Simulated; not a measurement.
# CeTeBaCaCo4O8, RPBE: a self-consistent calculation at fixed positions

Program: an electronic-structure code (development build), plane waves with its own PAW datasets. The cell is a stack of two films. It was generated, and needn't be a real material.

## Input

Lengths are in Å, energies in eV and positions fractional. Keys for the starting density, mixing and convergence are left out.

```yaml
crystal:
  lattice:
    - [4.917611, 0.03475, -0.041883]
    - [-2.488899, -4.262445, 0.020138]
    - [-0.108413, 0.0024, 12.695882]
  atoms:
    - { symbol: Ce, position: [0.865253, 0.910178, 0.173791] }
    - { symbol: Te, position: [0.14725, 0.50712, 0.0628] }
    - { symbol: Ba, position: [0.757781, 0.931628, 0.881705] }
    - { symbol: Ca, position: [0.738667, 0.950706, 0.522384] }
    - { symbol: Co, position: [0.389323, 0.300367, 0.35553] }
    - { symbol: Co, position: [0.399028, 0.310806, 0.707767] }
    - { symbol: Co, position: [0.054596, 0.618269, 0.714289] }
    - { symbol: Co, position: [0.056603, 0.610012, 0.338338] }
    - { symbol: O, position: [0.396483, 0.26783, 0.88795] }
    - { symbol: O, position: [0.060486, 0.617898, 0.885495] }
    - { symbol: O, position: [0.736575, 0.297728, 0.389697] }
    - { symbol: O, position: [0.078189, 0.968548, 0.387654] }
    - { symbol: O, position: [0.359455, 0.588672, 0.395082] }
    - { symbol: O, position: [0.390427, 0.946898, 0.656093] }
    - { symbol: O, position: [0.718221, 0.620459, 0.664226] }
    - { symbol: O, position: [0.062823, 0.262848, 0.654348] }
kpoints:
  mp_grid: { grid: [4, 4, 2], shift: [0.0, 0.5, 0.0] }
magnetization:
  spin_polarized: false
scf:
  occupations: { method: fermi_dirac }
  lower_state_search: "off"
hamiltonian:
  pseudopotentials: { kind: paw }
  xc: rpbe
basis:
  ecutwfc: 420
```

## Result

- Free energy: -46428.7389 eV per cell, -2901.7962 eV per atom (its zero depends on the PAW datasets)
- Energy extrapolated to zero smearing: -46428.3777 eV per cell
- Valence electrons: 164
- k-points at the start of the run: 16
- Spin: not polarised

Electrons near each atom are the smooth valence density's integral over a sphere (radii in Å: Ce 1.40, Te 1.40, Ba 1.40, Ca 1.40, Co 1.39, O 0.95). The spheres may overlap, only waves up to 11 Å⁻¹ are summed, and the values aren't ionic charges.

| Atom | Electrons |
|---|---|
| Ce 1 | 9.31 |
| Te 2 | 14.15 |
| Ba 3 | 7.40 |
| Ca 4 | 8.52 |
| Co 5 | 19.03 |
| Co 6 | 18.26 |
| Co 7 | 17.46 |
| Co 8 | 18.24 |
| O 9 | 5.42 |
| O 10 | 5.48 |
| O 11 | 5.80 |
| O 12 | 5.83 |
| O 13 | 5.93 |
| O 14 | 5.65 |
| O 15 | 5.82 |
| O 16 | 5.73 |

Long-wave Fourier components of the smooth valence density, as its integral over the cell times exp(-iG·r), in electrons:

| h k l | d, Å | Re | Im |
|---|---|---|---|
| 0 0 1 | 12.694 | -24.6 | 8.18 |
| 0 0 2 | 6.347 | -27.1 | 14.7 |
| 1 -1 0 | 4.281 | 0.58 | -7.97 |
| 0 1 0 | 4.245 | -30.1 | -2.18 |
| 0 0 3 | 4.231 | 50.9 | -33.2 |
| 1 0 0 | 4.229 | 17.3 | -25.8 |
| 1 -1 -1 | 4.075 | -12.4 | 11.8 |
| 1 -1 1 | 4.039 | 1.60 | 11.4 |
| 1 0 -1 | 4.030 | 8.56 | 7.52 |
| 0 1 -1 | 4.026 | -4.16 | 6.83 |
| 0 1 1 | 4.025 | -0.14 | 5.36 |
| 1 0 1 | 3.994 | 9.04 | -8.11 |
| 1 -1 -2 | 3.573 | -18.9 | 26.4 |
| 1 0 -2 | 3.544 | -10.1 | 16.1 |

This state isn't known to be the ground state.
